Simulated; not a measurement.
# Tl2Ta2S4, a composed functional: a self-consistent calculation at fixed positions

Program: an electronic-structure code (development build), plane waves with its own PAW datasets. The cell is a known structure type with other elements put in, then strained and with its atoms displaced. It was generated, and needn't be a real material.

## Input

Lengths are in Å, energies in eV and positions fractional. Keys for the starting density, mixing and convergence are left out.

```yaml
crystal:
  lattice:
    - [0.002475, -0.002394, 6.218165]
    - [3.904249, -3.901229, 3.112138]
    - [3.901917, 3.901372, -3.109032]
  atoms:
    - { symbol: Tl, position: [0.25592, 0.996272, 0.006963] }
    - { symbol: Tl, position: [0.749134, 0.000686, 0.993618] }
    - { symbol: Ta, position: [0.757299, 0.495916, 0.501431] }
    - { symbol: Ta, position: [0.253266, 0.500153, 0.49794] }
    - { symbol: S, position: [0.661808, 0.499802, 0.825184] }
    - { symbol: S, position: [0.154114, 0.181296, 0.502321] }
    - { symbol: S, position: [0.343127, 0.497824, 0.181993] }
    - { symbol: S, position: [0.858276, 0.80799, 0.508032] }
kpoints:
  mp_grid: { grid: [4, 3, 3], shift: [0.5, 0.5, 0.5] }
magnetization:
  spin_polarized: false
scf:
  occupations: { method: fermi_dirac }
  lower_state_search: "off"
hamiltonian:
  pseudopotentials: { kind: paw }
  xc: { exchange: pbe, correlation: lda }
basis:
  ecutwfc: 420
```

## Result

- Free energy: -46794.2219 eV per cell, -5849.2777 eV per atom (its zero depends on the PAW datasets)
- Energy extrapolated to zero smearing: -46794.1340 eV per cell
- Valence electrons: 76
- k-points at the start of the run: 18
- Spin: not polarised

Electrons near each atom are the smooth valence density's integral over a sphere (radii in Å: Tl 1.40, Ta 1.40, S 1.32). The spheres may overlap, only waves up to 11 Å⁻¹ are summed, and the values aren't ionic charges.

| Atom | Electrons |
|---|---|
| Tl 1 | 11.23 |
| Tl 2 | 11.23 |
| Ta 3 | 11.49 |
| Ta 4 | 11.50 |
| S 5 | 5.53 |
| S 6 | 5.58 |
| S 7 | 5.57 |
| S 8 | 5.62 |

Long-wave Fourier components of the smooth valence density, as its integral over the cell times exp(-iG·r), in electrons:

| h k l | d, Å | Re | Im |
|---|---|---|---|
| 0 0 1 | 5.518 | -5.12 | 0.14 |
| 0 1 0 | 5.518 | -5.58 | 0.00 |
| 1 1 0 | 4.866 | 0.11 | -0.01 |
| 1 1 -1 | 4.864 | 0.39 | 0.06 |
| 1 0 -1 | 4.862 | -0.16 | 0.06 |
| 1 0 0 | 4.860 | 0.34 | -0.14 |
| 0 1 1 | 3.903 | 28.0 | 0.42 |
| 0 1 -1 | 3.900 | 28.3 | 0.10 |
| 2 1 -1 | 3.109 | -16.6 | 1.01 |
| 1 2 0 | 3.045 | -8.56 | -0.16 |
| 1 1 1 | 3.044 | 7.69 | -0.29 |
| 1 2 -1 | 3.044 | 9.47 | 0.39 |
| 1 0 -2 | 3.043 | 9.44 | 0.24 |
| 1 1 -2 | 3.043 | -7.13 | -0.38 |

This state isn't known to be the ground state.
